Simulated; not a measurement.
# PdI2Br, r2SCAN: a self-consistent calculation at fixed positions

Program: an electronic-structure code (development build), plane waves with its own PAW datasets. The system is an isolated atom, molecule or cluster in a periodic box.

## Input

Lengths are in Å, energies in eV and positions fractional. Keys for the starting density, mixing and convergence are left out.

```yaml
crystal:
  lattice:
    - [12.066858, 0.0, 0.0]
    - [0.0, 11.24497, 0.0]
    - [0.0, 0.0, 12.162202]
  atoms:
    - { symbol: Pd, position: [0.49427195, 0.45529677, 0.481436153], spin: 1 }
    - { symbol: I, position: [0.661842928, 0.390442409, 0.335506115] }
    - { symbol: I, position: [0.338157072, 0.63712725, 0.430381652] }
    - { symbol: Br, position: [0.484134581, 0.36287275, 0.664493885] }
kpoints:
  mp_grid: { grid: [1, 1, 1], shift: [0.0, 0.0, 0.0] }
magnetization:
  spin_polarized: true
scf:
  occupations: { method: fermi_dirac }
hamiltonian:
  pseudopotentials: { kind: paw }
  xc: r2scan
total_charge: 1
basis:
  ecutwfc: 500
```

## Result

- Free energy: -24826.2107 eV per cell, -6206.5527 eV per atom (its zero depends on the PAW datasets)
- Energy extrapolated to zero smearing: -24826.1532 eV per cell
- Valence electrons: 58
- k-points at the start of the run: 1
- Spin: collinear
- Total spin moment of the cell: about 3.9 μB

Electrons near each atom are the smooth valence density's integral over a sphere (radii in Å: Pd 1.40, I 1.40, Br 1.40). The spheres may overlap, only waves up to 11 Å⁻¹ are summed, and the values aren't ionic charges. The spin moments are the program's own, from other spheres that don't overlap.

| Atom | Electrons | Spin moment, μB |
|---|---|---|
| Pd 1 | 16.83 | 1.12 |
| I 2 | 14.85 | 0.59 |
| I 3 | 14.83 | 0.63 |
| Br 4 | 5.86 | 0.48 |

Long-wave Fourier components of the smooth valence density, as its integral over the cell times exp(-iG·r), in electrons:

| h k l | d, Å | Re | Im |
|---|---|---|---|
| 0 0 1 | 12.162 | -43.3 | -17.0 |
| 1 0 0 | 12.067 | -40.7 | -1.26 |
| 0 1 0 | 11.245 | -43.5 | -7.66 |
| 1 0 1 | 8.566 | 37.6 | 13.3 |
| 1 0 -1 | 8.566 | 25.2 | -1.15 |
| 0 1 1 | 8.257 | 33.2 | 14.4 |
| 0 1 -1 | 8.257 | 33.2 | -11.5 |
| 1 1 0 | 8.227 | 49.2 | 7.60 |
| 1 -1 0 | 8.227 | 14.0 | -8.78 |
| 1 1 1 | 6.814 | -44.2 | -24.4 |
| 1 1 -1 | 6.814 | -31.0 | 10.2 |
| 1 -1 1 | 6.814 | -16.4 | 5.93 |
| 1 -1 -1 | 6.814 | -9.01 | -4.61 |
| 0 0 2 | 6.081 | 15.3 | 22.6 |

This state isn't known to be the ground state.
